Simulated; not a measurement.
# Sr2Cu2O4, a composed functional: a self-consistent calculation at fixed positions

Program: an electronic-structure code (development build), plane waves with its own PAW datasets. The cell matches entry 2002258 of the Crystallography Open Database, at 0.961 times its volume per atom.

## Input

Lengths are in Å, energies in eV and positions fractional. Keys for the starting density, mixing and convergence are left out.

```yaml
crystal:
  lattice:
    - [1.75923859, 8.05647384, 0.0]
    - [1.75923859, -8.05647384, 0.0]
    - [0.0, 0.0, -3.86983142]
  atoms:
    - { symbol: Sr, position: [0.3314, 0.6686, 0.75] }
    - { symbol: Sr, position: [0.6686, 0.3314, 0.25] }
    - { symbol: Cu, position: [0.061, 0.939, 0.75] }
    - { symbol: Cu, position: [0.939, 0.061, 0.25] }
    - { symbol: O, position: [0.945, 0.055, 0.75] }
    - { symbol: O, position: [0.055, 0.945, 0.25] }
    - { symbol: O, position: [0.178, 0.822, 0.75] }
    - { symbol: O, position: [0.822, 0.178, 0.25] }
kpoints:
  mp_grid: { grid: [5, 5, 5], shift: [0.0, 0.0, 0.0] }
magnetization:
  spin_polarized: false
scf:
  occupations: { method: tetrahedron }
  lower_state_search: "off"
hamiltonian:
  pseudopotentials: { kind: paw }
  xc:
    exchange: { pbe: { weight: 1.0, kappa: 1.228, mu: 0.1049 } }
    correlation: pbe
basis:
  ecutwfc: 420
```

## Result

- Free energy: -22336.7397 eV per cell, -2792.0925 eV per atom (its zero depends on the PAW datasets)
- Valence electrons: 82
- k-points at the start of the run: 27
- Spin: not polarised

Electrons near each atom are the smooth valence density's integral over a sphere (radii in Å: Sr 1.40, Cu 1.40, O 0.95). The spheres may overlap, only waves up to 11 Å⁻¹ are summed, and the values aren't ionic charges.

| Atom | Electrons |
|---|---|
| Sr 1 | 8.17 |
| Sr 2 | 8.17 |
| Cu 3 | 19.43 |
| Cu 4 | 19.43 |
| O 5 | 5.66 |
| O 6 | 5.66 |
| O 7 | 5.63 |
| O 8 | 5.63 |

Long-wave Fourier components of the smooth valence density, as its integral over the cell times exp(-iG·r), in electrons:

| h k l | d, Å | Re | Im |
|---|---|---|---|
| 1 -1 0 | 8.056 | 18.8 | 0.00 |
| 2 -2 0 | 4.028 | -5.06 | 0.00 |
| 1 -1 1 | 3.488 | 13.4 | 0.00 |
| 1 -1 -1 | 3.488 | -13.4 | 0.00 |
| 0 1 0 | 3.438 | 36.3 | 0.00 |
| 1 0 0 | 3.438 | 36.3 | 0.00 |
| 1 -2 0 | 2.943 | 16.5 | 0.00 |
| 2 -1 0 | 2.943 | 16.5 | 0.00 |
| 2 -2 1 | 2.791 | 18.8 | 0.00 |
| 2 -2 -1 | 2.791 | -18.8 | 0.00 |
| 3 -3 0 | 2.686 | -6.58 | 0.00 |
| 0 1 1 | 2.570 | -21.2 | 0.00 |
| 0 1 -1 | 2.570 | 21.2 | 0.00 |
| 1 0 1 | 2.570 | 21.2 | 0.00 |

This state isn't known to be the ground state.
